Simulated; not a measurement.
# K3In2Pt6, r2SCAN: a self-consistent calculation at fixed positions

Program: an electronic-structure code (development build), plane waves with its own PAW datasets. The cell is a known structure type with other elements put in, at an estimated volume, with no exact symmetry. It was generated, and needn't be a real material.

## Input

Lengths are in Å, energies in eV and positions fractional. Keys for the starting density, mixing and convergence are left out.

```yaml
crystal:
  lattice:
    - [-0.00518906, 4.48576653, 0.00113104]
    - [4.4927893, -0.00518906, 0.00144709]
    - [2.24005815, 2.23736175, -11.61585591]
  atoms:
    - { symbol: K, position: [0.497489, 0.508218, 0.996205] }
    - { symbol: In, position: [0.095614, 0.107113, 0.794148] }
    - { symbol: In, position: [0.904867, 0.905261, 0.202905] }
    - { symbol: Pt, position: [0.189567, 0.194985, 0.608164] }
    - { symbol: Pt, position: [0.805122, 0.814649, 0.396408] }
    - { symbol: K, position: [0.688077, 0.679554, 0.631172] }
    - { symbol: K, position: [0.3162, 0.315255, 0.369293] }
    - { symbol: Pt, position: [0.076618, 0.582308, 0.83654] }
    - { symbol: Pt, position: [0.579189, 0.091382, 0.829584] }
    - { symbol: Pt, position: [0.921408, 0.425378, 0.167415] }
    - { symbol: Pt, position: [0.41385, 0.91419, 0.167343] }
kpoints:
  mp_grid: { grid: [4, 4, 2], shift: [0.0, 0.0, 0.5] }
magnetization:
  spin_polarized: false
scf:
  occupations: { method: fermi_dirac }
  lower_state_search: "off"
hamiltonian:
  pseudopotentials: { kind: paw }
  xc: r2scan
basis:
  ecutwfc: 500
```

## Result

- Free energy: -91059.0585 eV per cell, -8278.0962 eV per atom (its zero depends on the PAW datasets)
- Energy extrapolated to zero smearing: -91058.9818 eV per cell
- Valence electrons: 161
- k-points at the start of the run: 16
- Spin: not polarised

Electrons near each atom are the smooth valence density's integral over a sphere (radii in Å: K 1.40, In 1.40, Pt 1.40). The spheres may overlap, only waves up to 11 Å⁻¹ are summed, and the values aren't ionic charges.

| Atom | Electrons |
|---|---|
| K 1 | 8.06 |
| In 2 | 13.09 |
| In 3 | 12.98 |
| Pt 4 | 17.20 |
| Pt 5 | 17.10 |
| K 6 | 7.98 |
| K 7 | 7.97 |
| Pt 8 | 17.28 |
| Pt 9 | 17.31 |
| Pt 10 | 17.29 |
| Pt 11 | 17.30 |

Long-wave Fourier components of the smooth valence density, as its integral over the cell times exp(-iG·r), in electrons:

| h k l | d, Å | Re | Im |
|---|---|---|---|
| 0 0 1 | 11.617 | 11.1 | 0.62 |
| 0 0 2 | 5.809 | -36.3 | -0.14 |
| 0 1 0 | 4.412 | 13.2 | -0.49 |
| 0 1 1 | 4.410 | 12.5 | -0.03 |
| 1 0 0 | 4.405 | 14.8 | -0.28 |
| 1 0 1 | 4.404 | 11.4 | -0.96 |
| 0 1 -1 | 3.887 | -25.9 | 1.37 |
| 0 1 2 | 3.885 | -22.2 | 1.57 |
| 1 0 -1 | 3.882 | -21.6 | -0.72 |
| 1 0 2 | 3.881 | -23.2 | -0.39 |
| 0 0 3 | 3.872 | -39.7 | -0.26 |
| 0 1 -2 | 3.231 | -8.74 | 2.02 |
| 0 1 3 | 3.229 | -7.62 | -3.23 |
| 1 0 -2 | 3.228 | -6.79 | 1.11 |

This state isn't known to be the ground state.
